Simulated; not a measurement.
# CdMg, PBE: a self-consistent calculation at fixed positions

Program: an electronic-structure code (development build), plane waves with its own PAW datasets. The cell is a known structure type with other elements put in, at an estimated volume. It was generated, and needn't be a real material.

## Input

Lengths are in Å, energies in eV and positions fractional. Keys for the starting density, mixing and convergence are left out.

```yaml
crystal:
  lattice:
    - [3.672744, 0.0, 0.0]
    - [0.0, 3.672744, 0.0]
    - [0.0, 0.0, 3.672744]
  atoms:
    - { symbol: Cd, position: [0.5, 0.5, 0.5] }
    - { symbol: Mg, position: [0.0, 0.0, 0.0] }
kpoints:
  mp_grid: { grid: [5, 5, 5], shift: [0.0, 0.0, 0.0] }
magnetization:
  spin_polarized: false
scf:
  occupations: { method: cold, width: 0.0392 }
  lower_state_search: "off"
hamiltonian:
  pseudopotentials: { kind: paw }
  xc: pbe
basis:
  ecutwfc: 420
```

## Result

- Free energy: -10178.4336 eV per cell, -5089.2168 eV per atom (its zero depends on the PAW datasets)
- Energy extrapolated to zero smearing: -10178.4338 eV per cell
- Valence electrons: 30
- k-points at the start of the run: 10
- Spin: not polarised

Electrons near each atom are the smooth valence density's integral over a sphere (radii in Å: Cd 1.40, Mg 1.40). The spheres may overlap, only waves up to 11 Å⁻¹ are summed, and the values aren't ionic charges.

| Atom | Electrons |
|---|---|
| Cd 1 | 18.68 |
| Mg 2 | 8.75 |

Long-wave Fourier components of the smooth valence density, as its integral over the cell times exp(-iG·r), in electrons:

| h k l | d, Å | Re | Im |
|---|---|---|---|
| 0 0 1 | 3.673 | -7.49 | 0.00 |
| 0 1 0 | 3.673 | -7.49 | 0.00 |
| 1 0 0 | 3.673 | -7.49 | 0.00 |
| 0 1 1 | 2.597 | 18.6 | 0.00 |
| 0 1 -1 | 2.597 | 18.6 | 0.00 |
| 1 0 1 | 2.597 | 18.6 | 0.00 |
| 1 0 -1 | 2.597 | 18.6 | 0.00 |
| 1 1 0 | 2.597 | 18.6 | 0.00 |
| 1 -1 0 | 2.597 | 18.6 | 0.00 |
| 1 1 1 | 2.120 | -3.91 | 0.00 |
| 1 1 -1 | 2.120 | -3.91 | 0.00 |
| 1 -1 1 | 2.120 | -3.91 | 0.00 |
| 1 -1 -1 | 2.120 | -3.91 | 0.00 |
| 0 0 2 | 1.836 | 13.7 | 0.00 |

This state isn't known to be the ground state.
